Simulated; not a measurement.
# Sr3As3Na2Rb, PBE: a self-consistent calculation at fixed positions

Program: an electronic-structure code (development build), plane waves with its own PAW datasets. The cell is a crystal's, with a point defect. It was generated, and needn't be a real material.

## Input

Lengths are in Å, energies in eV and positions fractional. Keys for the starting density, mixing and convergence are left out.

```yaml
crystal:
  lattice:
    - [4.088591, 6.950929, 0.216374]
    - [-4.265293, 7.052948, 0.199697]
    - [0.009767, 0.140683, 4.947955]
  atoms:
    - { symbol: Sr, position: [0.581131, 0.417246, 0.461294] }
    - { symbol: Sr, position: [0.403321, 0.999953, 0.53754] }
    - { symbol: Sr, position: [0.009881, 0.580004, 0.346899] }
    - { symbol: As, position: [0.931409, 0.06564, 0.491243] }
    - { symbol: As, position: [0.303326, 0.322347, 0.960171] }
    - { symbol: As, position: [0.719464, 0.591619, 0.045748] }
    - { symbol: Na, position: [0.286077, 0.763838, 0.071887] }
    - { symbol: Rb, position: [0.764766, 0.966638, 0.038999] }
    - { symbol: Na, position: [0.978417, 0.200745, 0.899613] }
kpoints:
  mp_grid: { grid: [3, 3, 4], shift: [0.5, 0.5, 0.5] }
magnetization:
  spin_polarized: false
scf:
  occupations: { method: fermi_dirac }
  lower_state_search: "off"
hamiltonian:
  pseudopotentials: { kind: paw }
  xc: pbe
basis:
  ecutwfc: 420
```

## Result

- Free energy: -31445.3100 eV per cell, -3493.9233 eV per atom (its zero depends on the PAW datasets)
- Energy extrapolated to zero smearing: -31445.3053 eV per cell
- Valence electrons: 102
- k-points at the start of the run: 18
- Spin: not polarised

Electrons near each atom are the smooth valence density's integral over a sphere (radii in Å: Sr 1.40, As 1.40, Na 1.40, Rb 1.40). The spheres may overlap, only waves up to 11 Å⁻¹ are summed, and the values aren't ionic charges.

| Atom | Electrons |
|---|---|
| Sr 1 | 8.05 |
| Sr 2 | 7.96 |
| Sr 3 | 8.06 |
| As 4 | 14.05 |
| As 5 | 13.93 |
| As 6 | 14.03 |
| Na 7 | 8.27 |
| Rb 8 | 7.56 |
| Na 9 | 8.45 |

Long-wave Fourier components of the smooth valence density, as its integral over the cell times exp(-iG·r), in electrons:

| h k l | d, Å | Re | Im |
|---|---|---|---|
| 0 1 0 | 7.250 | -0.67 | -8.90 |
| 1 0 0 | 7.093 | 6.79 | 5.82 |
| 1 1 0 | 6.992 | 3.98 | -5.57 |
| 0 0 1 | 4.941 | 14.0 | -7.40 |
| 1 -1 0 | 4.176 | 16.9 | 3.99 |
| 1 1 1 | 4.151 | -12.1 | -4.02 |
| 0 1 1 | 4.133 | -2.13 | 12.0 |
| 1 0 1 | 4.120 | -0.13 | -5.14 |
| 1 2 0 | 4.114 | 20.8 | 1.12 |
| 0 1 -1 | 4.035 | -29.3 | -3.85 |
| 2 1 0 | 4.027 | 19.9 | 7.77 |
| 1 0 -1 | 3.992 | -10.7 | -3.31 |
| 1 1 -1 | 3.929 | -16.6 | -2.40 |
| 0 2 0 | 3.625 | 8.63 | -10.5 |

This state isn't known to be the ground state.
